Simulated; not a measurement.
# Dy2Cs2S6Zn2, r2SCAN: a self-consistent calculation at fixed positions

Program: an electronic-structure code (development build), plane waves with its own PAW datasets. The cell is a known structure type with other elements put in, then strained and with its atoms displaced. It was generated, and needn't be a real material.

## Input

Lengths are in Å, energies in eV and positions fractional. Keys for the starting density, mixing and convergence are left out.

```yaml
crystal:
  lattice:
    - [3.912409, -0.027397, 0.020378]
    - [2.008524, -7.522338, 0.00628]
    - [-0.053854, -0.005409, -10.668006]
  atoms:
    - { symbol: Dy, position: [0.972591, 0.000823, 0.998722] }
    - { symbol: Dy, position: [0.996058, 0.96357, 0.479509] }
    - { symbol: Cs, position: [0.685806, 0.537899, 0.766415] }
    - { symbol: Cs, position: [0.275223, 0.465761, 0.254958] }
    - { symbol: S, position: [0.372813, 0.207676, 0.941056] }
    - { symbol: S, position: [0.54994, 0.737384, 0.449884] }
    - { symbol: S, position: [0.609794, 0.747655, 0.058922] }
    - { symbol: S, position: [0.425435, 0.243526, 0.524957] }
    - { symbol: S, position: [0.062493, 0.901291, 0.788904] }
    - { symbol: S, position: [0.977288, 0.13363, 0.276845] }
    - { symbol: Zn, position: [0.438689, 0.066598, 0.750909] }
    - { symbol: Zn, position: [0.509481, 0.90046, 0.258801] }
kpoints:
  mp_grid: { grid: [5, 3, 2], shift: [0.5, 0.0, 0.5] }
magnetization:
  spin_polarized: false
scf:
  occupations: { method: fermi_dirac }
  lower_state_search: standard
hamiltonian:
  pseudopotentials: { kind: paw }
  xc: r2scan
basis:
  ecutwfc: 500
```

## Result

- Free energy: -44702.0157 eV per cell, -3725.1680 eV per atom (its zero depends on the PAW datasets)
- Energy extrapolated to zero smearing: -44701.7652 eV per cell
- Valence electrons: 118
- k-points at the start of the run: 15
- Spin: not polarised

Electrons near each atom are the smooth valence density's integral over a sphere (radii in Å: Dy 1.40, Cs 1.40, S 1.32, Zn 1.40). The spheres may overlap, only waves up to 11 Å⁻¹ are summed, and the values aren't ionic charges.

| Atom | Electrons |
|---|---|
| Dy 1 | 17.99 |
| Dy 2 | 17.95 |
| Cs 3 | 6.69 |
| Cs 4 | 6.72 |
| S 5 | 5.51 |
| S 6 | 5.47 |
| S 7 | 5.33 |
| S 8 | 5.20 |
| S 9 | 5.58 |
| S 10 | 5.39 |
| Zn 11 | 11.36 |
| Zn 12 | 11.26 |

Long-wave Fourier components of the smooth valence density, as its integral over the cell times exp(-iG·r), in electrons:

| h k l | d, Å | Re | Im |
|---|---|---|---|
| 0 0 1 | 10.668 | 0.16 | -3.31 |
| 0 1 0 | 7.508 | 49.7 | 5.38 |
| 0 1 1 | 6.143 | 9.14 | -1.85 |
| 0 1 -1 | 6.136 | -6.16 | -2.86 |
| 0 0 2 | 5.334 | 6.92 | 12.6 |
| 0 1 2 | 4.351 | 18.1 | 8.66 |
| 0 1 -2 | 4.346 | 18.0 | -5.16 |
| 1 1 0 | 3.799 | 9.78 | -1.62 |
| 1 0 0 | 3.773 | 3.15 | -2.18 |
| 0 2 0 | 3.754 | 31.1 | 4.95 |
| 1 1 -1 | 3.590 | 1.57 | 0.28 |
| 1 0 -1 | 3.568 | 1.55 | 3.96 |
| 1 1 1 | 3.568 | -4.05 | -3.36 |
| 0 0 3 | 3.556 | -1.18 | -5.69 |

This state isn't known to be the ground state.
